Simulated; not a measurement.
# Ni3P3Ti3, PBE: a self-consistent calculation at fixed positions

Program: an electronic-structure code (development build), plane waves with its own PAW datasets. The cell is a known structure type with other elements put in, then strained and with its atoms displaced. It was generated, and needn't be a real material.

## Input

Lengths are in Å, energies in eV and positions fractional. Keys for the starting density, mixing and convergence are left out.

```yaml
crystal:
  lattice:
    - [3.408247, 5.838271, 0.023074]
    - [-3.268413, 5.757538, -0.041613]
    - [0.030136, -0.004987, 3.185006]
  atoms:
    - { symbol: Ni, position: [0.995772, 0.993543, 0.530189] }
    - { symbol: Ni, position: [0.333576, 0.343322, 0.974512] }
    - { symbol: Ni, position: [0.666425, 0.668758, 0.050424] }
    - { symbol: P, position: [0.271014, 0.713562, 0.967953] }
    - { symbol: P, position: [0.703818, 0.014596, 0.049786] }
    - { symbol: P, position: [0.971915, 0.310402, 0.0264] }
    - { symbol: Ti, position: [0.604668, 0.388199, 0.464303] }
    - { symbol: Ti, position: [0.377662, 0.999602, 0.474299] }
    - { symbol: Ti, position: [0.00401, 0.624334, 0.439205] }
kpoints:
  mp_grid: { grid: [3, 3, 6], shift: [0.5, 0.5, 0.5] }
magnetization:
  spin_polarized: false
scf:
  occupations: { method: fermi_dirac }
  lower_state_search: "off"
hamiltonian:
  pseudopotentials: { kind: paw }
  xc: pbe
basis:
  ecutwfc: 420
```

## Result

- Free energy: -27290.5819 eV per cell, -3032.2869 eV per atom (its zero depends on the PAW datasets)
- Energy extrapolated to zero smearing: -27290.4347 eV per cell
- Valence electrons: 105
- k-points at the start of the run: 27
- Spin: not polarised

Electrons near each atom are the smooth valence density's integral over a sphere (radii in Å: Ni 1.38, P 1.39, Ti 1.40). The spheres may overlap, only waves up to 11 Å⁻¹ are summed, and the values aren't ionic charges.

| Atom | Electrons |
|---|---|
| Ni 1 | 17.97 |
| Ni 2 | 18.05 |
| Ni 3 | 18.06 |
| P 4 | 4.82 |
| P 5 | 4.76 |
| P 6 | 4.73 |
| Ti 7 | 11.05 |
| Ti 8 | 10.91 |
| Ti 9 | 11.09 |

Long-wave Fourier components of the smooth valence density, as its integral over the cell times exp(-iG·r), in electrons:

| h k l | d, Å | Re | Im |
|---|---|---|---|
| 1 0 0 | 5.846 | -3.16 | -0.13 |
| 1 1 0 | 5.797 | -1.22 | 2.82 |
| 0 1 0 | 5.725 | -4.09 | 1.77 |
| 2 1 0 | 3.380 | 29.4 | 13.1 |
| 1 -1 0 | 3.337 | 29.1 | -13.1 |
| 1 2 0 | 3.310 | 28.4 | -13.9 |
| 0 0 1 | 3.185 | -2.92 | -5.92 |
| 2 0 0 | 2.923 | 7.81 | 0.67 |
| 2 2 0 | 2.898 | 4.25 | 3.92 |
| 0 2 0 | 2.862 | 8.37 | 2.05 |
| 1 0 1 | 2.814 | -14.8 | 2.97 |
| 0 1 -1 | 2.805 | -28.3 | -5.51 |
| 1 1 -1 | 2.795 | -17.3 | -5.24 |
| 1 1 1 | 2.787 | -25.7 | 5.07 |

This state isn't known to be the ground state.
